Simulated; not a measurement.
# Ti6Pt10, PBE: a self-consistent calculation at fixed positions

Program: an electronic-structure code (development build), plane waves with its own PAW datasets. The cell is a known structure type with other elements put in, at an estimated volume. It was generated, and needn't be a real material.

## Input

Lengths are in Å, energies in eV and positions fractional. Keys for the starting density, mixing and convergence are left out.

```yaml
crystal:
  lattice:
    - [7.83192745, 0.0, 0.0]
    - [3.91596372, -3.62778851, -3.85013739]
    - [3.91596372, 3.62778851, -3.85013739]
  atoms:
    - { symbol: Ti, position: [0.0, 0.25, 0.25] }
    - { symbol: Ti, position: [0.5, 0.75, 0.75] }
    - { symbol: Ti, position: [0.0, 0.75, 0.75] }
    - { symbol: Ti, position: [0.5, 0.25, 0.25] }
    - { symbol: Pt, position: [0.25, 0.75, 0.25] }
    - { symbol: Pt, position: [0.75, 0.25, 0.75] }
    - { symbol: Pt, position: [0.25, 0.25, 0.75] }
    - { symbol: Pt, position: [0.75, 0.75, 0.25] }
    - { symbol: Pt, position: [0.0, 0.5, 0.5] }
    - { symbol: Pt, position: [0.5, 0.0, 0.0] }
    - { symbol: Ti, position: [0.0, 0.0, 0.0] }
    - { symbol: Ti, position: [0.5, 0.5, 0.5] }
    - { symbol: Pt, position: [0.25, 0.525, 0.975] }
    - { symbol: Pt, position: [0.75, 0.025, 0.475] }
    - { symbol: Pt, position: [0.25, 0.975, 0.525] }
    - { symbol: Pt, position: [0.75, 0.475, 0.025] }
kpoints:
  mp_grid: { grid: [4, 4, 4], shift: [0.0, 0.5, 0.5] }
magnetization:
  spin_polarized: false
scf:
  occupations: { method: fermi_dirac }
hamiltonian:
  pseudopotentials: { kind: paw }
  xc: pbe
basis:
  ecutwfc: 420
```

## Result

- Free energy: -140238.3143 eV per cell, -8764.8946 eV per atom (its zero depends on the PAW datasets)
- Energy extrapolated to zero smearing: -140238.0737 eV per cell
- Valence electrons: 252
- k-points at the start of the run: 17
- Spin: not polarised

Electrons near each atom are the smooth valence density's integral over a sphere (radii in Å: Ti 1.40, Pt 1.40). The spheres may overlap, only waves up to 11 Å⁻¹ are summed, and the values aren't ionic charges.

| Atom | Electrons |
|---|---|
| Ti 1 | 11.43 |
| Ti 2 | 11.43 |
| Ti 3 | 11.43 |
| Ti 4 | 11.43 |
| Pt 5 | 17.40 |
| Pt 6 | 17.40 |
| Pt 7 | 17.40 |
| Pt 8 | 17.40 |
| Pt 9 | 17.32 |
| Pt 10 | 17.32 |
| Ti 11 | 11.69 |
| Ti 12 | 11.69 |
| Pt 13 | 17.43 |
| Pt 14 | 17.43 |
| Pt 15 | 17.43 |
| Pt 16 | 17.43 |

Long-wave Fourier components of the smooth valence density, as the integral over the cell of the density times exp(-iG·r), in electrons:

| h k l | d, Å | Re | Im |
|---|---|---|---|
| 1 0 1 | 5.323 | -0.67 | 0.00 |
| 1 1 0 | 5.323 | -0.67 | 0.00 |
| 2 1 1 | 3.916 | 9.06 | 0.00 |
| 0 1 1 | 3.850 | 8.97 | 0.00 |
| 0 1 -1 | 3.628 | -22.6 | 0.00 |
| 1 0 -1 | 3.119 | -14.5 | 0.00 |
| 1 -1 0 | 3.119 | -14.5 | 0.00 |
| 1 1 2 | 3.119 | -14.5 | 0.00 |
| 1 2 1 | 3.119 | -14.5 | 0.00 |
| 2 0 0 | 2.745 | -19.0 | 0.00 |
| 2 2 2 | 2.745 | -19.0 | 0.00 |
| 2 0 2 | 2.661 | 8.03 | 0.00 |
| 2 2 0 | 2.661 | 8.03 | 0.00 |
| 0 0 2 | 2.640 | 4.16 | 0.00 |

This state isn't known to be the ground state.
